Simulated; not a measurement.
# H9Rb3Mg3, r2SCAN: a self-consistent calculation at fixed positions

Program: an electronic-structure code (development build), plane waves with its own PAW datasets. The cell is a known structure type with other elements put in, then strained and with its atoms displaced. It was generated, and needn't be a real material.

## Input

Lengths are in Å, energies in eV and positions fractional. Keys for the starting density, mixing and convergence are left out.

```yaml
crystal:
  lattice:
    - [3.028881, 5.306481, -0.021036]
    - [-3.058154, 5.323382, 0.000164]
    - [-3.073684, 1.765717, 7.312887]
  atoms:
    - { symbol: H, position: [0.698718, 0.021688, 0.673777] }
    - { symbol: H, position: [0.27736, 0.022025, 0.676078] }
    - { symbol: H, position: [0.683415, 0.605658, 0.679329] }
    - { symbol: H, position: [0.70358, 0.984218, 0.319297] }
    - { symbol: H, position: [0.302807, 0.988291, 0.323324] }
    - { symbol: H, position: [0.293677, 0.405387, 0.319059] }
    - { symbol: H, position: [0.49643, 0.496685, 0.003907] }
    - { symbol: H, position: [0.999937, 0.504397, 0.010225] }
    - { symbol: H, position: [0.496186, 0.005648, 0.994759] }
    - { symbol: Rb, position: [0.001385, 0.007953, 0.988885] }
    - { symbol: Rb, position: [0.208763, 0.585257, 0.633178] }
    - { symbol: Rb, position: [0.787433, 0.426511, 0.359849] }
    - { symbol: Mg, position: [0.497798, 0.994737, 0.505463] }
    - { symbol: Mg, position: [0.375561, 0.241685, 0.123273] }
    - { symbol: Mg, position: [0.628467, 0.749701, 0.870522] }
kpoints:
  mp_grid: { grid: [4, 4, 3], shift: [0.0, 0.0, 0.5] }
magnetization:
  spin_polarized: false
scf:
  occupations: { method: fermi_dirac }
  lower_state_search: "off"
hamiltonian:
  pseudopotentials: { kind: paw }
  xc: r2scan
basis:
  ecutwfc: 500
```

## Result

- Free energy: -15761.4951 eV per cell, -1050.7663 eV per atom (its zero depends on the PAW datasets)
- Energy extrapolated to zero smearing: -15761.4951 eV per cell
- Valence electrons: 66
- k-points at the start of the run: 26
- Spin: not polarised

Electrons near each atom are the smooth valence density's integral over a sphere (radii in Å: H 0.66, Rb 1.40, Mg 1.40). The spheres may overlap, only waves up to 11 Å⁻¹ are summed, and the values aren't ionic charges.

| Atom | Electrons |
|---|---|
| H 1 | 0.67 |
| H 2 | 0.67 |
| H 3 | 0.68 |
| H 4 | 0.67 |
| H 5 | 0.68 |
| H 6 | 0.65 |
| H 7 | 0.66 |
| H 8 | 0.67 |
| H 9 | 0.67 |
| Rb 10 | 7.47 |
| Rb 11 | 7.46 |
| Rb 12 | 7.46 |
| Mg 13 | 9.18 |
| Mg 14 | 9.00 |
| Mg 15 | 8.97 |

Long-wave Fourier components of the smooth valence density, as its integral over the cell times exp(-iG·r), in electrons:

| h k l | d, Å | Re | Im |
|---|---|---|---|
| 0 0 1 | 7.306 | 1.61 | 0.75 |
| 1 1 0 | 5.170 | -13.8 | -0.98 |
| 0 1 1 | 5.152 | -13.7 | -0.31 |
| 1 0 0 | 5.114 | -13.5 | -0.13 |
| 1 1 1 | 4.775 | 4.47 | 0.52 |
| 1 0 -1 | 4.764 | 5.14 | 0.08 |
| 0 1 0 | 4.760 | 5.42 | 0.31 |
| 1 1 -1 | 3.822 | 1.89 | -0.35 |
| 0 1 2 | 3.815 | 2.41 | -0.65 |
| 1 0 1 | 3.783 | 2.00 | 0.19 |
| 0 0 2 | 3.653 | 10.1 | -0.01 |
| 1 0 -2 | 3.383 | 15.8 | -2.06 |
| 1 1 2 | 3.375 | 15.3 | 1.22 |
| 0 1 -1 | 3.370 | 15.9 | -1.64 |

This state isn't known to be the ground state.
